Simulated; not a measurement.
# CaTl3, PBE: a self-consistent calculation at fixed positions

Program: an electronic-structure code (development build), plane waves with its own PAW datasets. The cell is strained, with displaced atoms. It was generated, and needn't be a real material.

## Input

Lengths are in Å, energies in eV and positions fractional. Keys for the starting density, mixing and convergence are left out.

```yaml
crystal:
  lattice:
    - [4.479667, 0.136477, 0.066923]
    - [0.136477, 4.756901, 0.029704]
    - [0.066923, 0.029704, 4.812097]
  atoms:
    - { symbol: Ca, position: [0.987391, 0.003244, 0.996527] }
    - { symbol: Tl, position: [0.020584, 0.507309, 0.507657] }
    - { symbol: Tl, position: [0.493463, 0.965957, 0.492347] }
    - { symbol: Tl, position: [0.511794, 0.481641, 4.1e-05] }
kpoints:
  mp_grid: { grid: [4, 4, 4], shift: [0.0, 0.0, 0.5] }
magnetization:
  spin_polarized: false
scf:
  occupations: { method: fermi_dirac }
  lower_state_search: "off"
hamiltonian:
  pseudopotentials: { kind: paw }
  xc: pbe
basis:
  ecutwfc: 420
```

## Result

- Free energy: -36149.9366 eV per cell, -9037.4842 eV per atom (its zero depends on the PAW datasets)
- Energy extrapolated to zero smearing: -36149.9036 eV per cell
- Valence electrons: 49
- k-points at the start of the run: 32
- Spin: not polarised

Electrons near each atom are the smooth valence density's integral over a sphere (radii in Å: Ca 1.40, Tl 1.40). The spheres may overlap, only waves up to 11 Å⁻¹ are summed, and the values aren't ionic charges.

| Atom | Electrons |
|---|---|
| Ca 1 | 8.49 |
| Tl 2 | 11.35 |
| Tl 3 | 11.36 |
| Tl 4 | 11.36 |

Long-wave Fourier components of the smooth valence density, as its integral over the cell times exp(-iG·r), in electrons:

| h k l | d, Å | Re | Im |
|---|---|---|---|
| 0 0 1 | 4.810 | -2.32 | 0.16 |
| 0 1 0 | 4.750 | -2.47 | 1.24 |
| 1 0 0 | 4.473 | -2.31 | -0.32 |
| 0 1 1 | 3.399 | -1.41 | -3.65 |
| 0 1 -1 | 3.361 | -1.53 | -2.41 |
| 1 1 0 | 3.356 | -1.30 | 0.08 |
| 1 0 1 | 3.323 | -1.56 | 3.21 |
| 1 0 -1 | 3.230 | -1.56 | 1.44 |
| 1 -1 0 | 3.165 | -1.57 | 1.06 |
| 1 1 1 | 2.791 | 23.8 | 1.17 |
| 1 1 -1 | 2.716 | 23.3 | 0.92 |
| 1 -1 1 | 2.659 | 22.6 | -2.05 |
| 1 -1 -1 | 2.629 | 22.3 | -2.22 |
| 0 0 2 | 2.405 | 20.0 | 0.19 |

This state isn't known to be the ground state.
